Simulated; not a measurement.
# Si2O6Li4, PBE: a self-consistent calculation at fixed positions

Program: an electronic-structure code (development build), plane waves with its own PAW datasets. The cell is a known structure type with other elements put in, then strained and with its atoms displaced. It was generated, and needn't be a real material.

## Input

Lengths are in Å, energies in eV and positions fractional. Keys for the starting density, mixing and convergence are left out.

```yaml
crystal:
  lattice:
    - [0.065866, 5.543752, -0.045573]
    - [4.761896, -2.713989, 0.063612]
    - [-0.041046, 0.040268, -4.844965]
  atoms:
    - { symbol: Si, position: [0.18561, 0.010562, 0.499508] }
    - { symbol: Si, position: [0.830235, 0.000703, 0.984586] }
    - { symbol: O, position: [0.116249, 0.973049, 0.142917] }
    - { symbol: O, position: [0.873464, 0.994494, 0.64377] }
    - { symbol: Li, position: [0.494539, 0.34292, 0.008674] }
    - { symbol: Li, position: [0.492133, 0.663772, 0.479611] }
    - { symbol: Li, position: [0.159381, 0.635813, 0.001372] }
    - { symbol: Li, position: [0.819763, 0.351878, 0.473487] }
    - { symbol: O, position: [0.466615, 0.298614, 0.594749] }
    - { symbol: O, position: [0.530945, 0.705704, 0.091724] }
    - { symbol: O, position: [0.155743, 0.674277, 0.618262] }
    - { symbol: O, position: [0.827337, 0.299775, 0.111953] }
kpoints:
  mp_grid: { grid: [4, 4, 4], shift: [0.0, 0.5, 0.5] }
magnetization:
  spin_polarized: false
scf:
  occupations: { method: fermi_dirac, width: 0.0172 }
  lower_state_search: "off"
hamiltonian:
  pseudopotentials: { kind: paw }
  xc: pbe
basis:
  ecutwfc: 420
```

## Result

- Free energy: -5508.5928 eV per cell, -459.0494 eV per atom (its zero depends on the PAW datasets)
- Energy extrapolated to zero smearing: -5508.5928 eV per cell
- Valence electrons: 56
- k-points at the start of the run: 32
- Spin: not polarised

Electrons near each atom are the smooth valence density's integral over a sphere (radii in Å: Si 1.40, O 0.95, Li 1.40). The spheres may overlap, only waves up to 11 Å⁻¹ are summed, and the values aren't ionic charges.

| Atom | Electrons |
|---|---|
| Si 1 | 5.22 |
| Si 2 | 5.48 |
| O 3 | 5.78 |
| O 4 | 5.84 |
| Li 5 | 3.32 |
| Li 6 | 3.44 |
| Li 7 | 3.70 |
| Li 8 | 3.87 |
| O 9 | 5.78 |
| O 10 | 5.75 |
| O 11 | 5.67 |
| O 12 | 5.75 |

Long-wave Fourier components of the smooth valence density, as the integral over the cell of the density times exp(-iG·r), in electrons:

| h k l | d, Å | Re | Im |
|---|---|---|---|
| 1 0 0 | 4.849 | 2.17 | 0.33 |
| 0 0 1 | 4.844 | 0.29 | -0.37 |
| 0 1 0 | 4.793 | 2.19 | 0.67 |
| 1 -1 0 | 4.748 | 1.34 | -0.07 |
| 1 0 1 | 3.437 | 1.79 | 3.07 |
| 0 1 -1 | 3.437 | 0.79 | 1.36 |
| 1 -1 1 | 3.431 | -0.17 | 3.96 |
| 1 0 -1 | 3.417 | -1.53 | 2.19 |
| 0 1 1 | 3.378 | -0.05 | 1.22 |
| 1 -1 -1 | 3.353 | -0.49 | 2.68 |
| 1 1 0 | 2.798 | 16.4 | 1.69 |
| 2 -1 0 | 2.771 | -15.1 | -0.55 |
| 1 -2 0 | 2.740 | 18.3 | -0.84 |
| 1 1 -1 | 2.430 | 13.2 | -6.18 |

This state isn't known to be the ground state.
